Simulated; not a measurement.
# HGeSrGa, PBE with spin-orbit coupling: a self-consistent calculation at fixed positions

Program: an electronic-structure code (development build), plane waves with its own PAW datasets. The cell matches entry 4124021 of the Crystallography Open Database, at 1.027 times its volume per atom.

## Input

Lengths are in Å, energies in eV and positions fractional. Keys for the starting density, mixing and convergence are left out.

```yaml
crystal:
  lattice:
    - [2.144073, 3.713642, 0.0]
    - [-2.144073, 3.713642, 0.0]
    - [0.0, 0.0, 5.065525]
  atoms:
    - { symbol: H, position: [0.6667, 0.6666, 0.9067] }
    - { symbol: Ge, position: [0.3333, 0.3334, 0.4352] }
    - { symbol: Sr, position: [0.0, 0.0, 0.0] }
    - { symbol: Ga, position: [0.6667, 0.6666, 0.5567] }
kpoints:
  mp_grid: { grid: [5, 5, 4], shift: [0.0, 0.0, 0.0] }
magnetization:
  noncollinear: true
  spin_orbit: true
scf:
  occupations: { method: fermi_dirac }
hamiltonian:
  pseudopotentials: { kind: paw_fr }
  xc: pbe
basis:
  ecutwfc: 420
```

## Result

- Free energy: -11640.7687 eV per cell, -2910.1922 eV per atom (its zero depends on the PAW datasets)
- Energy extrapolated to zero smearing: -11640.7662 eV per cell
- Valence electrons: 38
- k-points at the start of the run: 33
- Spin: spinor wavefunctions, with every site's spin moment under 0.01 μB

Electrons near each atom are the smooth valence density's integral over a sphere (radii in Å: H 0.66, Ge 1.40, Sr 1.40, Ga 1.40). The spheres may overlap, only waves up to 11 Å⁻¹ are summed, and the values aren't ionic charges.

| Atom | Electrons |
|---|---|
| H 1 | 0.67 |
| Ge 2 | 13.03 |
| Sr 3 | 8.05 |
| Ga 4 | 12.18 |

Long-wave Fourier components of the smooth valence density, as its integral over the cell times exp(-iG·r), in electrons:

| h k l | d, Å | Re | Im |
|---|---|---|---|
| 0 0 1 | 5.066 | -13.7 | -0.41 |
| 0 1 0 | 3.714 | -5.19 | 0.00 |
| 1 1 0 | 3.714 | -5.18 | 0.00 |
| 1 0 0 | 3.714 | -5.18 | 0.00 |
| 0 1 1 | 2.995 | 6.56 | 1.01 |
| 0 1 -1 | 2.995 | 19.4 | 0.70 |
| 1 0 1 | 2.995 | 6.55 | 1.01 |
| 1 0 -1 | 2.995 | 19.4 | 0.70 |
| 1 1 1 | 2.995 | 19.4 | -0.70 |
| 1 1 -1 | 2.995 | 6.55 | -1.01 |
| 0 0 2 | 2.533 | 16.1 | 1.49 |
| 1 2 0 | 2.144 | 18.2 | 0.00 |
| 1 -1 0 | 2.144 | 18.2 | 0.00 |
| 2 1 0 | 2.144 | 18.2 | 0.00 |

This state isn't known to be the ground state.
